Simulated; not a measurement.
# NdAg2In, PBE: a self-consistent calculation at fixed positions

Program: an electronic-structure code (development build), plane waves with its own PAW datasets. The cell is a known structure type with other elements put in, at an estimated volume. It was generated, and needn't be a real material.

## Input

Lengths are in Å, energies in eV and positions fractional. Keys for the starting density, mixing and convergence are left out.

```yaml
crystal:
  lattice:
    - [0.0, 3.592363, 3.592363]
    - [3.592363, 0.0, 3.592363]
    - [3.592363, 3.592363, 0.0]
  atoms:
    - { symbol: Nd, position: [0.5, 0.5, 0.5] }
    - { symbol: Ag, position: [0.25, 0.25, 0.25] }
    - { symbol: Ag, position: [0.75, 0.75, 0.75] }
    - { symbol: In, position: [0.0, 0.0, 0.0] }
kpoints:
  mp_grid: { grid: [4, 4, 4], shift: [0.0, 0.0, 0.0] }
magnetization:
  spin_polarized: false
scf:
  occupations: { method: fermi_dirac }
  lower_state_search: "off"
hamiltonian:
  pseudopotentials: { kind: paw }
  xc: pbe
basis:
  ecutwfc: 420
```

## Result

- Free energy: -28109.5441 eV per cell, -7027.3860 eV per atom (its zero depends on the PAW datasets)
- Energy extrapolated to zero smearing: -28109.2205 eV per cell
- Valence electrons: 65
- k-points at the start of the run: 8
- Spin: not polarised

Electrons near each atom are the smooth valence density's integral over a sphere (radii in Å: Nd 1.40, Ag 1.40, In 1.40). The spheres may overlap, only waves up to 11 Å⁻¹ are summed, and the values aren't ionic charges.

| Atom | Electrons |
|---|---|
| Nd 1 | 11.52 |
| Ag 2 | 18.06 |
| Ag 3 | 18.06 |
| In 4 | 11.41 |

Long-wave Fourier components of the smooth valence density, as its integral over the cell times exp(-iG·r), in electrons:

| h k l | d, Å | Re | Im |
|---|---|---|---|
| 0 0 1 | 4.148 | 0.51 | 0.00 |
| 0 1 0 | 4.148 | 0.51 | 0.00 |
| 1 0 0 | 4.148 | 0.51 | 0.00 |
| 1 1 1 | 4.148 | 0.51 | 0.00 |
| 0 1 1 | 3.592 | -11.7 | 0.00 |
| 1 0 1 | 3.592 | -11.7 | 0.00 |
| 1 1 0 | 3.592 | -11.7 | 0.00 |
| 0 1 -1 | 2.540 | 33.4 | 0.00 |
| 1 0 -1 | 2.540 | 33.4 | 0.00 |
| 1 1 2 | 2.540 | 33.4 | 0.00 |
| 1 2 1 | 2.540 | 33.4 | 0.00 |
| 1 -1 0 | 2.540 | 33.4 | 0.00 |
| 2 1 1 | 2.540 | 33.4 | 0.00 |
| 0 1 2 | 2.166 | 1.42 | 0.00 |

This state isn't known to be the ground state.
